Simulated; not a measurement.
# Cu2S4SnFe, PBE +U: a self-consistent calculation at fixed positions

Program: an electronic-structure code (development build), plane waves with its own PAW datasets. The cell is a slab in vacuum. It was generated, and needn't be a real material.

## Input

Lengths are in Å, energies in eV and positions fractional. Keys for the starting density, mixing and convergence are left out.

```yaml
crystal:
  lattice:
    - [7.709744, 0.0, 0.0]
    - [-0.265116, 5.433322, 0.0]
    - [0.0, 0.0, 15.662588]
  atoms:
    - { symbol: Cu, position: [0.367123, 0.006907, 0.058339], spin: 1.0 }
    - { symbol: Cu, position: [0.106634, 0.493655, 0.183692], spin: 1.0 }
    - { symbol: S, position: [0.884783, 0.229303, 0.183762] }
    - { symbol: S, position: [0.37825, 0.315782, 0.164341] }
    - { symbol: S, position: [0.120954, 0.771855, 0.07609] }
    - { symbol: S, position: [0.631087, 0.722599, 0.038429] }
    - { symbol: Sn, position: [0.903847, 0.015942, 0.060397] }
    - { symbol: Fe, position: [0.637238, 0.444645, 0.174793], spin: 4.0 }
kpoints:
  mp_grid: { grid: [3, 4, 1], shift: [0.5, 0.5, 0.0] }
magnetization:
  spin_polarized: true
scf:
  occupations: { method: fermi_dirac }
hamiltonian:
  pseudopotentials: { kind: paw }
  xc: pbe
  hubbard:
    sites:
      - { species: Cu, l: d, u_eff: 2.47 }
      - { species: Fe, l: d, u_eff: 3.44 }
    projectors: all-electron-ortho-atomic
basis:
  ecutwfc: 420
```

## Result

- Free energy: -27359.7718 eV per cell, -3419.9715 eV per atom (its zero depends on the PAW datasets)
- Energy extrapolated to zero smearing: -27359.7190 eV per cell
- Valence electrons: 92
- k-points at the start of the run: 6
- Spin: collinear
- Total spin moment of the cell: about 3.7 μB

Electrons near each atom are the smooth valence density's integral over a sphere (radii in Å: Cu 1.40, S 1.32, Sn 1.40, Fe 1.40). The spheres may overlap, only waves up to 11 Å⁻¹ are summed, and the values aren't ionic charges. The spin moments are the program's own, from other spheres that don't overlap.

| Atom | Electrons | Spin moment, μB |
|---|---|---|
| Cu 1 | 18.34 | -0.02 |
| Cu 2 | 18.59 | 0.01 |
| S 3 | 5.56 | 0.01 |
| S 4 | 5.43 | 0.01 |
| S 5 | 5.53 | 0.00 |
| S 6 | 5.12 | -0.01 |
| Sn 7 | 12.46 | 0.01 |
| Fe 8 | 15.37 | 3.09 |

Long-wave Fourier components of the smooth valence density, as the integral over the cell of the density times exp(-iG·r), in electrons:

| h k l | d, Å | Re | Im |
|---|---|---|---|
| 0 0 1 | 15.663 | 61.2 | -57.4 |
| 0 0 2 | 7.831 | 3.36 | -61.9 |
| 1 0 0 | 7.701 | 2.89 | -6.17 |
| 1 0 1 | 6.910 | -4.20 | -10.1 |
| 1 0 -1 | 6.910 | 2.12 | -0.36 |
| 1 0 2 | 5.491 | -12.2 | -5.34 |
| 1 0 -2 | 5.491 | -2.11 | -0.94 |
| 0 1 0 | 5.433 | -3.32 | -7.02 |
| 0 0 3 | 5.221 | -22.6 | -24.4 |
| 0 1 1 | 5.133 | 2.18 | 18.2 |
| 0 1 -1 | 5.133 | 22.6 | -17.4 |
| 1 -1 0 | 4.545 | -7.88 | -6.98 |
| 0 1 2 | 4.464 | 31.7 | 17.7 |
| 0 1 -2 | 4.464 | 44.9 | 7.53 |

This state isn't known to be the ground state.
